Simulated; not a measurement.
# Ca4F7, r2SCAN: a self-consistent calculation at fixed positions

Program: an electronic-structure code (development build), plane waves with its own PAW datasets. The cell is a crystal's, with a point defect. It was generated, and needn't be a real material.

## Input

Lengths are in Å, energies in eV and positions fractional. Keys for the starting density, mixing and convergence are left out.

```yaml
crystal:
  lattice:
    - [-2.702489, 5.423154, 2.685371]
    - [2.51812, -2.759249, 5.281718]
    - [2.55437, 2.669114, -0.063192]
  atoms:
    - { symbol: Ca, position: [0.000352, 0.012076, 0.013447] }
    - { symbol: Ca, position: [0.992811, 0.502625, 0.506128] }
    - { symbol: Ca, position: [0.507237, 0.737738, 0.749652] }
    - { symbol: Ca, position: [0.491651, 0.2316, 0.248897] }
    - { symbol: F, position: [0.128563, 0.19452, 0.420789] }
    - { symbol: F, position: [0.629265, 0.93836, 0.193244] }
    - { symbol: F, position: [0.630454, 0.442797, 0.653008] }
    - { symbol: F, position: [0.370918, 0.55421, 0.332902] }
    - { symbol: F, position: [0.366588, 0.061809, 0.802368] }
    - { symbol: F, position: [0.865445, 0.315476, 0.059314] }
    - { symbol: F, position: [0.876406, 0.817206, 0.597737] }
kpoints:
  mp_grid: { grid: [3, 3, 5], shift: [0.5, 0.5, 0.0] }
magnetization:
  spin_polarized: false
scf:
  occupations: { method: cold, width: 0.1896 }
  lower_state_search: "off"
hamiltonian:
  pseudopotentials: { kind: paw }
  xc: r2scan
basis:
  ecutwfc: 500
```

## Result

- Free energy: -12977.6083 eV per cell, -1179.7826 eV per atom (its zero depends on the PAW datasets)
- Energy extrapolated to zero smearing: -12977.6082 eV per cell
- Valence electrons: 89
- k-points at the start of the run: 23
- Spin: not polarised

Electrons near each atom are the smooth valence density's integral over a sphere (radii in Å: Ca 1.40, F 0.96). The spheres may overlap, only waves up to 11 Å⁻¹ are summed, and the values aren't ionic charges.

| Atom | Electrons |
|---|---|
| Ca 1 | 8.67 |
| Ca 2 | 8.59 |
| Ca 3 | 8.63 |
| Ca 4 | 8.68 |
| F 5 | 6.81 |
| F 6 | 6.80 |
| F 7 | 6.80 |
| F 8 | 6.78 |
| F 9 | 6.80 |
| F 10 | 6.79 |
| F 11 | 6.79 |

Long-wave Fourier components of the smooth valence density, as its integral over the cell times exp(-iG·r), in electrons:

| h k l | d, Å | Re | Im |
|---|---|---|---|
| 0 1 0 | 6.367 | 2.44 | -6.85 |
| 1 0 0 | 6.227 | -4.35 | 5.01 |
| 1 -1 0 | 4.883 | 6.74 | 2.11 |
| 1 1 0 | 4.117 | -3.36 | -6.26 |
| 1 0 1 | 3.553 | -4.27 | 2.99 |
| 0 0 1 | 3.522 | -6.82 | -2.11 |
| 1 -1 1 | 3.237 | 4.12 | 5.46 |
| 0 2 0 | 3.184 | 4.92 | 1.57 |
| 2 0 0 | 3.113 | 20.8 | 6.08 |
| 0 1 1 | 3.083 | 3.31 | -4.92 |
| 0 1 -1 | 3.081 | 26.7 | -4.33 |
| 1 -2 0 | 3.051 | 22.8 | -6.30 |
| 2 -1 0 | 3.005 | 3.93 | -3.04 |
| 1 1 1 | 2.983 | 21.0 | -5.08 |

This state isn't known to be the ground state.
